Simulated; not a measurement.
# I6Rb2Te, r2SCAN with spin-orbit coupling: a self-consistent calculation at fixed positions

Program: an electronic-structure code (development build), plane waves with its own PAW datasets. The cell is a known structure type with other elements put in, at an estimated volume. It was generated, and needn't be a real material.

## Input

Lengths are in Å, energies in eV and positions fractional. Keys for the starting density, mixing and convergence are left out.

```yaml
crystal:
  lattice:
    - [0.0, 5.758045, 5.758045]
    - [5.758045, 0.0, 5.758045]
    - [5.758045, 5.758045, 0.0]
  atoms:
    - { symbol: I, position: [0.75, 0.25, 0.25] }
    - { symbol: I, position: [0.25, 0.75, 0.25] }
    - { symbol: I, position: [0.25, 0.75, 0.75] }
    - { symbol: I, position: [0.75, 0.25, 0.75] }
    - { symbol: I, position: [0.25, 0.25, 0.75] }
    - { symbol: I, position: [0.75, 0.75, 0.25] }
    - { symbol: Rb, position: [0.25, 0.25, 0.25] }
    - { symbol: Rb, position: [0.75, 0.75, 0.75] }
    - { symbol: Te, position: [0.0, 0.0, 0.0] }
kpoints:
  mp_grid: { grid: [3, 3, 3], shift: [0.0, 0.0, 0.0] }
magnetization:
  noncollinear: true
  spin_orbit: true
scf:
  occupations: { method: methfessel_paxton, width: 0.0155 }
hamiltonian:
  pseudopotentials: { kind: paw_fr }
  xc: r2scan
basis:
  ecutwfc: 500
```

## Result

- Free energy: -58635.2275 eV per cell, -6515.0253 eV per atom (its zero depends on the PAW datasets)
- Energy extrapolated to zero smearing: -58635.2275 eV per cell
- Valence electrons: 136
- k-points at the start of the run: 4
- Spin: spinor wavefunctions, with every site's spin moment under 0.01 μB

Electrons near each atom are the smooth valence density's integral over a sphere (radii in Å: I 1.40, Rb 1.40, Te 1.40). The spheres may overlap, only waves up to 11 Å⁻¹ are summed, and the values aren't ionic charges.

| Atom | Electrons |
|---|---|
| I 1 | 15.10 |
| I 2 | 15.10 |
| I 3 | 15.10 |
| I 4 | 15.10 |
| I 5 | 15.10 |
| I 6 | 15.10 |
| Rb 7 | 7.43 |
| Rb 8 | 7.43 |
| Te 9 | 13.93 |

Long-wave Fourier components of the smooth valence density, as its integral over the cell times exp(-iG·r), in electrons:

| h k l | d, Å | Re | Im |
|---|---|---|---|
| 0 0 1 | 6.649 | 13.9 | 0.00 |
| 0 1 0 | 6.649 | 13.9 | 0.00 |
| 1 0 0 | 6.649 | 13.9 | 0.00 |
| 1 1 1 | 6.649 | 13.9 | 0.00 |
| 0 1 1 | 5.758 | 28.5 | 0.00 |
| 1 0 1 | 5.758 | 28.5 | 0.00 |
| 1 1 0 | 5.758 | 28.5 | 0.00 |
| 0 1 -1 | 4.072 | -2.64 | 0.00 |
| 1 0 -1 | 4.072 | -2.64 | 0.00 |
| 1 1 2 | 4.072 | -2.64 | 0.00 |
| 1 -1 0 | 4.072 | -2.64 | 0.00 |
| 1 2 1 | 4.072 | -2.64 | 0.00 |
| 2 1 1 | 4.072 | -2.64 | 0.00 |
| 0 1 2 | 3.472 | 10.4 | 0.00 |

This state isn't known to be the ground state.
